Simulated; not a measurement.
# Ge2Fe4O8, PBE +U: a self-consistent calculation at fixed positions

Program: an electronic-structure code (development build), plane waves with its own PAW datasets. The cell is a known structure type with other elements put in, then strained and with its atoms displaced. It was generated, and needn't be a real material.

## Input

Lengths are in Å, energies in eV and positions fractional. Keys for the starting density, mixing and convergence are left out.

```yaml
crystal:
  lattice:
    - [-0.07296, 4.371904, 4.423521]
    - [4.400504, -0.014305, 4.364866]
    - [4.416588, 4.329332, -0.030388]
  atoms:
    - { symbol: Ge, position: [0.117486, 0.11085, 0.150685] }
    - { symbol: Ge, position: [0.836532, 0.861071, 0.940293] }
    - { symbol: Fe, position: [0.539273, 0.470791, 0.49351], spin: 4.0 }
    - { symbol: Fe, position: [0.957324, 0.521164, 0.503518], spin: 4.0 }
    - { symbol: Fe, position: [0.535602, 0.513258, 0.954716], spin: -4.0 }
    - { symbol: Fe, position: [0.466588, 0.031624, 0.495029], spin: -4.0 }
    - { symbol: O, position: [0.235984, 0.324891, 0.240558] }
    - { symbol: O, position: [0.300183, 0.721352, 0.735746] }
    - { symbol: O, position: [0.226073, 0.298122, 0.726142] }
    - { symbol: O, position: [0.71991, 0.283972, 0.741207] }
    - { symbol: O, position: [0.770914, 0.296275, 0.175446] }
    - { symbol: O, position: [0.761181, 0.811515, 0.696195] }
    - { symbol: O, position: [0.265316, 0.739766, 0.258614] }
    - { symbol: O, position: [0.68344, 0.739446, 0.282909] }
kpoints:
  mp_grid: { grid: [4, 4, 4], shift: [0.0, 0.5, 0.5] }
magnetization:
  spin_polarized: true
scf:
  occupations: { method: fermi_dirac }
hamiltonian:
  pseudopotentials: { kind: paw }
  xc: pbe
  hubbard:
    projectors: all-electron-ortho-atomic
    sites: [{ species: Fe, l: d, u_eff: 5.01 }]
basis:
  ecutwfc: 420
```

## Result

- Free energy: -31038.5812 eV per cell, -2217.0415 eV per atom (its zero depends on the PAW datasets)
- Energy extrapolated to zero smearing: -31038.5619 eV per cell
- Valence electrons: 140
- k-points at the start of the run: 32
- Spin: collinear
- Total spin moment of the cell: about -0.1 μB

Electrons near each atom are the smooth valence density's integral over a sphere (radii in Å: Ge 1.40, Fe 1.40, O 0.95). The spheres may overlap, only waves up to 11 Å⁻¹ are summed, and the values aren't ionic charges. The spin moments are the program's own, from other spheres that don't overlap.

| Atom | Electrons | Spin moment, μB |
|---|---|---|
| Ge 1 | 13.19 | 0.00 |
| Ge 2 | 13.18 | 0.01 |
| Fe 3 | 15.86 | 3.19 |
| Fe 4 | 15.33 | 3.42 |
| Fe 5 | 15.60 | -3.30 |
| Fe 6 | 15.13 | -3.46 |
| O 7 | 5.60 | -0.03 |
| O 8 | 5.57 | -0.06 |
| O 9 | 5.57 | 0.01 |
| O 10 | 5.71 | 0.05 |
| O 11 | 5.69 | 0.00 |
| O 12 | 5.62 | -0.02 |
| O 13 | 5.59 | 0.02 |
| O 14 | 5.79 | 0.03 |

Long-wave Fourier components of the smooth valence density, as its integral over the cell times exp(-iG·r), in electrons:

| h k l | d, Å | Re | Im |
|---|---|---|---|
| 1 0 0 | 5.152 | -15.4 | 8.98 |
| 0 0 1 | 5.085 | -12.4 | -1.51 |
| 0 1 0 | 5.062 | -17.5 | -0.15 |
| 1 1 1 | 5.040 | 10.8 | 2.50 |
| 0 1 1 | 4.444 | 3.24 | -2.42 |
| 1 1 0 | 4.409 | -1.49 | -7.79 |
| 1 0 1 | 4.357 | 0.11 | -3.08 |
| 1 0 -1 | 3.162 | 20.1 | 9.40 |
| 1 -1 0 | 3.131 | 19.2 | -6.65 |
| 2 1 1 | 3.109 | -19.0 | -8.30 |
| 1 2 1 | 3.099 | -20.8 | -5.34 |
| 1 1 2 | 3.092 | -17.9 | 6.23 |
| 0 1 -1 | 3.090 | 16.4 | 7.45 |
| 1 -1 -1 | 2.699 | 30.2 | 12.2 |

This state isn't known to be the ground state.
